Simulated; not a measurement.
# Li2La2Ti2O8, a composed functional: a self-consistent calculation at fixed positions

Program: an electronic-structure code (development build), plane waves with its own PAW datasets. The cell matches entry 1544429 of the Crystallography Open Database, at 1.002 times its volume per atom.

## Input

Lengths are in Å, energies in eV and positions fractional. Keys for the starting density, mixing and convergence are left out.

```yaml
crystal:
  lattice:
    - [3.773901, 0.0, 0.0]
    - [0.0, 3.773901, 0.0]
    - [0.0, 0.0, 12.089632]
  atoms:
    - { symbol: Li, position: [0.0, 0.0, 0.0] }
    - { symbol: Li, position: [0.5, 0.5, 0.0] }
    - { symbol: La, position: [0.0, 0.5, 0.3802] }
    - { symbol: La, position: [0.5, 0.0, 0.6198] }
    - { symbol: Ti, position: [0.0, 0.5, 0.795] }
    - { symbol: Ti, position: [0.5, 0.0, 0.205] }
    - { symbol: O, position: [0.0, 0.0, 0.757] }
    - { symbol: O, position: [0.5, 0.5, 0.757] }
    - { symbol: O, position: [0.5, 0.5, 0.243] }
    - { symbol: O, position: [0.0, 0.0, 0.243] }
    - { symbol: O, position: [0.0, 0.5, 0.582] }
    - { symbol: O, position: [0.5, 0.0, 0.418] }
    - { symbol: O, position: [0.0, 0.5, 0.941] }
    - { symbol: O, position: [0.5, 0.0, 0.059] }
kpoints:
  mp_grid: { grid: [5, 5, 2], shift: [0.0, 0.0, 0.5] }
magnetization:
  spin_polarized: false
scf:
  occupations: { method: fermi_dirac, width: 0.0354 }
  lower_state_search: "off"
hamiltonian:
  pseudopotentials: { kind: paw }
  xc: { exchange: rpw86, correlation: pbe }
basis:
  ecutwfc: 420
```

## Result

- Free energy: -22676.5567 eV per cell, -1619.7540 eV per atom (its zero depends on the PAW datasets)
- Energy extrapolated to zero smearing: -22676.5567 eV per cell
- Valence electrons: 100
- k-points at the start of the run: 6
- Spin: not polarised

Electrons near each atom are the smooth valence density's integral over a sphere (radii in Å: Li 1.40, La 1.40, Ti 1.40, O 0.95). The spheres may overlap, only waves up to 11 Å⁻¹ are summed, and the values aren't ionic charges.

| Atom | Electrons |
|---|---|
| Li 1 | 3.37 |
| Li 2 | 3.37 |
| La 3 | 8.22 |
| La 4 | 8.22 |
| Ti 5 | 12.22 |
| Ti 6 | 12.22 |
| O 7 | 5.78 |
| O 8 | 5.78 |
| O 9 | 5.78 |
| O 10 | 5.78 |
| O 11 | 5.64 |
| O 12 | 5.64 |
| O 13 | 5.76 |
| O 14 | 5.76 |

Long-wave Fourier components of the smooth valence density, as its integral over the cell times exp(-iG·r), in electrons:

| h k l | d, Å | Re | Im |
|---|---|---|---|
| 0 0 1 | 12.090 | -0.97 | 0.00 |
| 0 0 2 | 6.045 | -19.5 | 0.00 |
| 0 0 3 | 4.030 | 0.59 | 0.00 |
| 0 1 1 | 3.603 | 0.00 | -17.0 |
| 0 1 -1 | 3.603 | 0.00 | 17.0 |
| 1 0 1 | 3.603 | 0.00 | 17.0 |
| 1 0 -1 | 3.603 | 0.00 | -17.0 |
| 0 1 2 | 3.201 | 0.00 | -15.3 |
| 0 1 -2 | 3.201 | 0.00 | 15.3 |
| 1 0 2 | 3.201 | 0.00 | 15.3 |
| 1 0 -2 | 3.201 | 0.00 | -15.3 |
| 0 0 4 | 3.022 | 16.3 | 0.00 |
| 0 1 3 | 2.755 | 0.00 | -2.13 |
| 0 1 -3 | 2.755 | 0.00 | 2.13 |

This state isn't known to be the ground state.
